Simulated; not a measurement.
# Au8K4, r2SCAN with spin-orbit coupling: a self-consistent calculation at fixed positions

Program: an electronic-structure code (development build), plane waves with its own PAW datasets. The cell is strained, with displaced atoms. It was generated, and needn't be a real material.

## Input

Lengths are in Å, energies in eV and positions fractional. Keys for the starting density, mixing and convergence are left out.

```yaml
crystal:
  lattice:
    - [2.847831, 4.902946, 0.009159]
    - [-2.845637, 4.90168, 0.005756]
    - [0.005925, 0.014995, 9.923258]
  atoms:
    - { symbol: Au, position: [0.191142, 0.200872, 0.268865] }
    - { symbol: Au, position: [0.893443, 0.364772, 0.751884] }
    - { symbol: Au, position: [0.745606, 0.110754, 0.278151] }
    - { symbol: Au, position: [0.845862, 0.79885, 0.785372] }
    - { symbol: Au, position: [0.243023, 0.635811, 0.255193] }
    - { symbol: Au, position: [0.382295, 0.786342, 0.729199] }
    - { symbol: Au, position: [0.980129, 0.002299, 0.021481] }
    - { symbol: Au, position: [0.020514, 0.995258, 0.516726] }
    - { symbol: K, position: [0.322026, 0.383139, 0.912713] }
    - { symbol: K, position: [0.652813, 0.637584, 0.40563] }
    - { symbol: K, position: [0.343059, 0.343427, 0.555316] }
    - { symbol: K, position: [0.650281, 0.741633, 0.052493] }
kpoints:
  mp_grid: { grid: [4, 4, 2], shift: [0.5, 0.5, 0.0] }
magnetization:
  noncollinear: true
  spin_orbit: true
scf:
  occupations: { method: fermi_dirac }
hamiltonian:
  pseudopotentials: { kind: paw_fr }
  xc: r2scan
basis:
  ecutwfc: 500
```

## Result

- Free energy: -111277.3168 eV per cell, -9273.1097 eV per atom (its zero depends on the PAW datasets)
- Energy extrapolated to zero smearing: -111277.2534 eV per cell
- Valence electrons: 188
- k-points at the start of the run: 16
- Spin: spinor wavefunctions, with every site's spin moment under 0.01 μB

Electrons near each atom are the smooth valence density's integral over a sphere (radii in Å: Au 1.40, K 1.40). The spheres may overlap, only waves up to 11 Å⁻¹ are summed, and the values aren't ionic charges.

| Atom | Electrons |
|---|---|
| Au 1 | 17.84 |
| Au 2 | 17.99 |
| Au 3 | 17.87 |
| Au 4 | 18.02 |
| Au 5 | 17.87 |
| Au 6 | 17.86 |
| Au 7 | 17.82 |
| Au 8 | 17.83 |
| K 9 | 7.94 |
| K 10 | 7.96 |
| K 11 | 7.91 |
| K 12 | 7.93 |

Long-wave Fourier components of the smooth valence density, as its integral over the cell times exp(-iG·r), in electrons:

| h k l | d, Å | Re | Im |
|---|---|---|---|
| 0 0 1 | 9.923 | -3.90 | -0.90 |
| 0 0 2 | 4.962 | -43.9 | 9.74 |
| 1 0 0 | 4.925 | 32.0 | -3.33 |
| 0 1 0 | 4.923 | 22.1 | 7.31 |
| 1 1 0 | 4.902 | 25.7 | -1.51 |
| 1 0 1 | 4.416 | -12.1 | 11.9 |
| 0 1 1 | 4.411 | -20.1 | -2.92 |
| 0 1 -1 | 4.409 | 21.3 | 16.8 |
| 1 0 -1 | 4.407 | 18.7 | 4.48 |
| 1 1 1 | 4.401 | 13.0 | -3.54 |
| 1 1 -1 | 4.390 | -25.5 | 17.6 |
| 1 0 2 | 3.500 | -2.34 | 2.37 |
| 0 1 2 | 3.495 | 20.6 | -9.30 |
| 0 1 -2 | 3.494 | 14.1 | 3.92 |

This state isn't known to be the ground state.
